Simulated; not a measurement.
# F2Ba2O2Cu, PBE with spin-orbit coupling: a self-consistent calculation at fixed positions

Program: an electronic-structure code (development build), plane waves with its own PAW datasets. The cell is a known structure type with other elements put in, then strained and with its atoms displaced. It was generated, and needn't be a real material.

## Input

Lengths are in Å, energies in eV and positions fractional. Keys for the starting density, mixing and convergence are left out.

```yaml
crystal:
  lattice:
    - [-0.048753, 3.948517, -0.096816]
    - [4.147126, -0.048753, -0.00399]
    - [2.055956, 2.114125, -7.047977]
  atoms:
    - { symbol: F, position: [0.739974, 0.261656, 0.497777] }
    - { symbol: F, position: [0.269175, 0.773578, 0.488668] }
    - { symbol: Ba, position: [0.375963, 0.352845, 0.264982] }
    - { symbol: Ba, position: [0.617798, 0.648715, 0.735603] }
    - { symbol: O, position: [0.489476, 0.997113, 0.995319] }
    - { symbol: O, position: [0.995526, 0.484324, 0.994987] }
    - { symbol: Cu, position: [0.000988, 0.013419, 0.000964], spin: 1, spin_axis: [-0.01234, 0.99962, -0.02451] }
kpoints:
  mp_grid: { grid: [5, 5, 3], shift: [0.0, 0.0, 0.5] }
magnetization:
  noncollinear: true
  spin_orbit: true
scf:
  occupations: { method: fermi_dirac, width: 0.0119 }
hamiltonian:
  pseudopotentials: { kind: paw_fr }
  xc: pbe
basis:
  ecutwfc: 420
```

## Result

- Free energy: -21292.7569 eV per cell, -3041.8224 eV per atom (its zero depends on the PAW datasets)
- Energy extrapolated to zero smearing: -21292.7566 eV per cell
- Valence electrons: 65
- k-points at the start of the run: 75
- Spin: spinor wavefunctions, with every site's spin moment under 0.01 μB

Electrons near each atom are the smooth valence density's integral over a sphere (radii in Å: F 0.96, Ba 1.40, O 0.95, Cu 1.40). The spheres may overlap, only waves up to 11 Å⁻¹ are summed, and the values aren't ionic charges.

| Atom | Electrons |
|---|---|
| F 1 | 6.72 |
| F 2 | 6.72 |
| Ba 3 | 7.45 |
| Ba 4 | 7.44 |
| O 5 | 5.62 |
| O 6 | 5.62 |
| Cu 7 | 18.79 |

Long-wave Fourier components of the smooth valence density, as its integral over the cell times exp(-iG·r), in electrons:

| h k l | d, Å | Re | Im |
|---|---|---|---|
| 0 0 1 | 6.991 | 14.4 | -0.34 |
| 0 1 1 | 3.978 | 7.97 | -1.82 |
| 0 1 0 | 3.972 | 10.0 | -1.79 |
| 1 0 1 | 3.845 | 10.3 | -0.49 |
| 1 0 0 | 3.749 | 7.40 | -0.40 |
| 0 0 2 | 3.496 | 28.4 | 1.46 |
| 0 1 2 | 3.102 | 19.9 | -1.84 |
| 0 1 -1 | 3.094 | 20.2 | -1.42 |
| 1 0 2 | 3.085 | 20.4 | -0.34 |
| 1 0 -1 | 2.942 | 20.7 | -0.18 |
| 1 -1 0 | 2.893 | 0.89 | 0.48 |
| 1 1 1 | 2.824 | 0.92 | -1.44 |
| 1 -1 1 | 2.705 | 14.3 | 2.10 |
| 1 1 2 | 2.652 | 15.3 | -3.35 |

This state isn't known to be the ground state.
